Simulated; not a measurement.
# Cu2Eu2O4, r2SCAN: a self-consistent calculation at fixed positions

Program: an electronic-structure code (development build), plane waves with its own PAW datasets. The cell is strained, with displaced atoms. It was generated, and needn't be a real material.

## Input

Lengths are in Å, energies in eV and positions fractional. Keys for the starting density, mixing and convergence are left out.

```yaml
crystal:
  lattice:
    - [5.487918, 3.042076, 0.061316]
    - [-1.889276, 3.145948, 0.071614]
    - [1.821234, 1.138986, 5.713078]
  atoms:
    - { symbol: Cu, position: [0.994036, 0.009906, 0.988485] }
    - { symbol: Cu, position: [0.509204, 0.535713, 0.998556] }
    - { symbol: Eu, position: [0.005398, 0.514736, 0.472133] }
    - { symbol: Eu, position: [0.490355, 0.007339, 0.485004] }
    - { symbol: O, position: [0.43883, 0.497123, 0.322468] }
    - { symbol: O, position: [0.880591, 0.011413, 0.312397] }
    - { symbol: O, position: [0.137658, 0.030156, 0.625486] }
    - { symbol: O, position: [0.625972, 0.502662, 0.658992] }
kpoints:
  mp_grid: { grid: [3, 5, 3], shift: [0.0, 0.0, 0.0] }
magnetization:
  spin_polarized: false
scf:
  occupations: { method: fermi_dirac }
  lower_state_search: standard
hamiltonian:
  pseudopotentials: { kind: paw }
  xc: r2scan
basis:
  ecutwfc: 500
```

## Result

- Free energy: -33090.2524 eV per cell, -4136.2815 eV per atom (its zero depends on the PAW datasets)
- Energy extrapolated to zero smearing: -33090.2328 eV per cell
- Valence electrons: 96
- k-points at the start of the run: 23
- Spin: not polarised

Electrons near each atom are the smooth valence density's integral over a sphere (radii in Å: Cu 1.40, Eu 1.40, O 0.95). The spheres may overlap, only waves up to 11 Å⁻¹ are summed, and the values aren't ionic charges.

| Atom | Electrons |
|---|---|
| Cu 1 | 18.59 |
| Cu 2 | 18.70 |
| Eu 3 | 14.77 |
| Eu 4 | 15.04 |
| O 5 | 5.78 |
| O 6 | 5.73 |
| O 7 | 5.76 |
| O 8 | 5.69 |

Long-wave Fourier components of the smooth valence density, as its integral over the cell times exp(-iG·r), in electrons:

| h k l | d, Å | Re | Im |
|---|---|---|---|
| 1 0 0 | 5.846 | -1.46 | 1.84 |
| 0 0 1 | 5.689 | -4.58 | -3.86 |
| 1 0 1 | 5.103 | 1.51 | 3.31 |
| 0 1 0 | 3.665 | 0.31 | 1.71 |
| 1 0 -1 | 3.494 | -0.64 | 2.54 |
| 1 -1 0 | 3.172 | 24.1 | 1.19 |
| 0 1 1 | 3.138 | 0.05 | 3.63 |
| 2 0 1 | 3.095 | 23.1 | -3.88 |
| 1 1 0 | 3.042 | 22.5 | -5.98 |
| 0 1 -1 | 3.027 | -0.60 | 1.68 |
| 1 0 2 | 3.024 | -0.23 | 0.28 |
| 1 -1 1 | 2.984 | 49.1 | 9.42 |
| 1 1 1 | 2.970 | 50.6 | -1.82 |
| 2 0 0 | 2.923 | 50.0 | -1.43 |

This state isn't known to be the ground state.
